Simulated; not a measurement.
# Ru4Ge4Lu4, PBE: a self-consistent calculation at fixed positions

Program: an electronic-structure code (development build), plane waves with its own PAW datasets. The cell is a slab in vacuum. It was generated, and needn't be a real material.

## Input

Lengths are in Å, energies in eV and positions fractional. Keys for the starting density, mixing and convergence are left out.

```yaml
crystal:
  lattice:
    - [7.306009, 0.0, 0.0]
    - [-0.038538, 6.867549, 0.0]
    - [0.0, 0.0, 13.347986]
  atoms:
    - { symbol: Ru, position: [0.518123, 0.178071, 0.236038] }
    - { symbol: Ru, position: [0.076738, 0.351892, 0.080402] }
    - { symbol: Ru, position: [0.959475, 0.638455, 0.271458] }
    - { symbol: Ru, position: [0.400282, 0.8584, 0.103268] }
    - { symbol: Ge, position: [0.627162, 0.790254, 0.237018] }
    - { symbol: Ge, position: [0.119876, 0.708895, 0.073469] }
    - { symbol: Ge, position: [0.88274, 0.307022, 0.20911] }
    - { symbol: Ge, position: [0.38967, 0.189975, 0.059419] }
    - { symbol: Lu, position: [0.281362, 0.498895, 0.247736] }
    - { symbol: Lu, position: [0.80683, 0.982253, 0.062471] }
    - { symbol: Lu, position: [0.14914, 0.981433, 0.22969] }
    - { symbol: Lu, position: [0.656679, 0.540842, 0.087531] }
kpoints:
  mp_grid: { grid: [3, 3, 1], shift: [0.5, 0.5, 0.0] }
magnetization:
  spin_polarized: false
scf:
  occupations: { method: fermi_dirac }
  lower_state_search: "off"
hamiltonian:
  pseudopotentials: { kind: paw }
  xc: pbe
basis:
  ecutwfc: 420
```

## Result

- Free energy: -99619.7899 eV per cell, -8301.6492 eV per atom (its zero depends on the PAW datasets)
- Energy extrapolated to zero smearing: -99619.5897 eV per cell
- Valence electrons: 220
- k-points at the start of the run: 5
- Spin: not polarised

Electrons near each atom are the smooth valence density's integral over a sphere (radii in Å: Ru 1.40, Ge 1.40, Lu 1.40). The spheres may overlap, only waves up to 11 Å⁻¹ are summed, and the values aren't ionic charges.

| Atom | Electrons |
|---|---|
| Ru 1 | 14.97 |
| Ru 2 | 15.24 |
| Ru 3 | 15.09 |
| Ru 4 | 15.40 |
| Ge 5 | 13.01 |
| Ge 6 | 13.18 |
| Ge 7 | 13.28 |
| Ge 8 | 13.07 |
| Lu 9 | 23.00 |
| Lu 10 | 22.75 |
| Lu 11 | 22.98 |
| Lu 12 | 22.89 |

Long-wave Fourier components of the smooth valence density, as its integral over the cell times exp(-iG·r), in electrons:

| h k l | d, Å | Re | Im |
|---|---|---|---|
| 0 0 1 | 13.348 | 102 | -156 |
| 1 0 0 | 7.306 | 5.20 | -9.71 |
| 0 1 0 | 6.867 | -1.99 | 9.41 |
| 0 0 2 | 6.674 | -41.7 | -94.9 |
| 1 0 1 | 6.409 | -16.8 | 2.50 |
| 1 0 -1 | 6.409 | 12.6 | 12.2 |
| 0 1 1 | 6.107 | 14.0 | 7.33 |
| 0 1 -1 | 6.107 | -0.91 | -3.84 |
| 1 -1 0 | 5.018 | 1.51 | -1.53 |
| 1 1 0 | 4.990 | -8.27 | 6.12 |
| 1 0 2 | 4.928 | 0.09 | 27.7 |
| 1 0 -2 | 4.928 | -10.4 | 18.8 |
| 0 1 2 | 4.786 | 10.4 | -6.72 |
| 0 1 -2 | 4.786 | 7.74 | 2.94 |

This state isn't known to be the ground state.
